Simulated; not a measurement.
# Nd4Ge8Ni4, a composed functional: a self-consistent calculation at fixed positions

Program: an electronic-structure code (development build), plane waves with its own PAW datasets. The cell is a known structure type with other elements put in, then strained and with its atoms displaced. It was generated, and needn't be a real material.

## Input

Lengths are in Å, energies in eV and positions fractional. Keys for the starting density, mixing and convergence are left out.

```yaml
crystal:
  lattice:
    - [-0.239059, 8.746862, 0.044033]
    - [4.089306, -0.112684, 0.003842]
    - [1.917885, 4.277983, -8.050371]
  atoms:
    - { symbol: Nd, position: [0.675862, 0.274805, 0.603628] }
    - { symbol: Nd, position: [0.270476, 0.731084, 0.440972] }
    - { symbol: Nd, position: [0.277062, 0.057207, 0.994307] }
    - { symbol: Nd, position: [0.727547, 0.949164, 0.990274] }
    - { symbol: Ge, position: [0.903645, 0.378844, 0.203937] }
    - { symbol: Ge, position: [0.100168, 0.653172, 0.82191] }
    - { symbol: Ge, position: [0.540218, 0.536378, 0.854296] }
    - { symbol: Ge, position: [0.447731, 0.39433, 0.144741] }
    - { symbol: Ge, position: [0.336886, 0.151103, 0.637947] }
    - { symbol: Ge, position: [0.051416, 0.188909, 0.624596] }
    - { symbol: Ge, position: [0.634432, 0.796405, 0.381441] }
    - { symbol: Ge, position: [0.960128, 0.801748, 0.373776] }
    - { symbol: Ni, position: [0.56818, 0.311969, 0.32177] }
    - { symbol: Ni, position: [0.1021, 0.279226, 0.294654] }
    - { symbol: Ni, position: [0.43515, 0.689834, 0.700871] }
    - { symbol: Ni, position: [0.904908, 0.669312, 0.658836] }
kpoints:
  mp_grid: { grid: [3, 5, 3], shift: [0.0, 0.5, 0.5] }
magnetization:
  spin_polarized: false
scf:
  occupations: { method: methfessel_paxton, width: 0.1656 }
hamiltonian:
  pseudopotentials: { kind: paw }
  xc: { exchange: r2scan, correlation: pbesol }
basis:
  ecutwfc: 500
```

## Result

- Free energy: -87281.5321 eV per cell, -5455.0958 eV per atom (its zero depends on the PAW datasets)
- Energy extrapolated to zero smearing: -87281.4894 eV per cell
- Valence electrons: 240
- k-points at the start of the run: 23
- Spin: not polarised

Electrons near each atom are the smooth valence density's integral over a sphere (radii in Å: Nd 1.40, Ge 1.40, Ni 1.38). The spheres may overlap, only waves up to 11 Å⁻¹ are summed, and the values aren't ionic charges.

| Atom | Electrons |
|---|---|
| Nd 1 | 11.79 |
| Nd 2 | 11.78 |
| Nd 3 | 11.66 |
| Nd 4 | 11.49 |
| Ge 5 | 12.97 |
| Ge 6 | 12.96 |
| Ge 7 | 13.80 |
| Ge 8 | 13.32 |
| Ge 9 | 13.46 |
| Ge 10 | 13.32 |
| Ge 11 | 13.29 |
| Ge 12 | 13.46 |
| Ni 13 | 18.07 |
| Ni 14 | 18.10 |
| Ni 15 | 18.43 |
| Ni 16 | 17.85 |

Long-wave Fourier components of the smooth valence density, as its integral over the cell times exp(-iG·r), in electrons:

| h k l | d, Å | Re | Im |
|---|---|---|---|
| 0 0 1 | 8.074 | -34.8 | 3.34 |
| 1 0 0 | 7.716 | -8.54 | -4.98 |
| 1 0 1 | 7.652 | -0.39 | -7.76 |
| 1 0 -1 | 4.603 | -23.1 | 2.90 |
| 1 0 2 | 4.562 | -12.2 | -2.88 |
| 2 0 1 | 4.368 | -30.8 | 1.25 |
| 0 0 2 | 4.037 | -37.8 | -0.78 |
| 0 1 0 | 3.962 | -24.3 | -2.98 |
| 0 1 1 | 3.958 | -39.1 | -5.70 |
| 2 0 0 | 3.858 | 38.4 | -6.50 |
| 2 0 2 | 3.826 | 8.63 | 2.57 |
| 1 -1 0 | 3.781 | 18.4 | -11.8 |
| 1 1 1 | 3.625 | 9.03 | 8.88 |
| 1 -1 -1 | 3.427 | -2.40 | 9.11 |

This state isn't known to be the ground state.
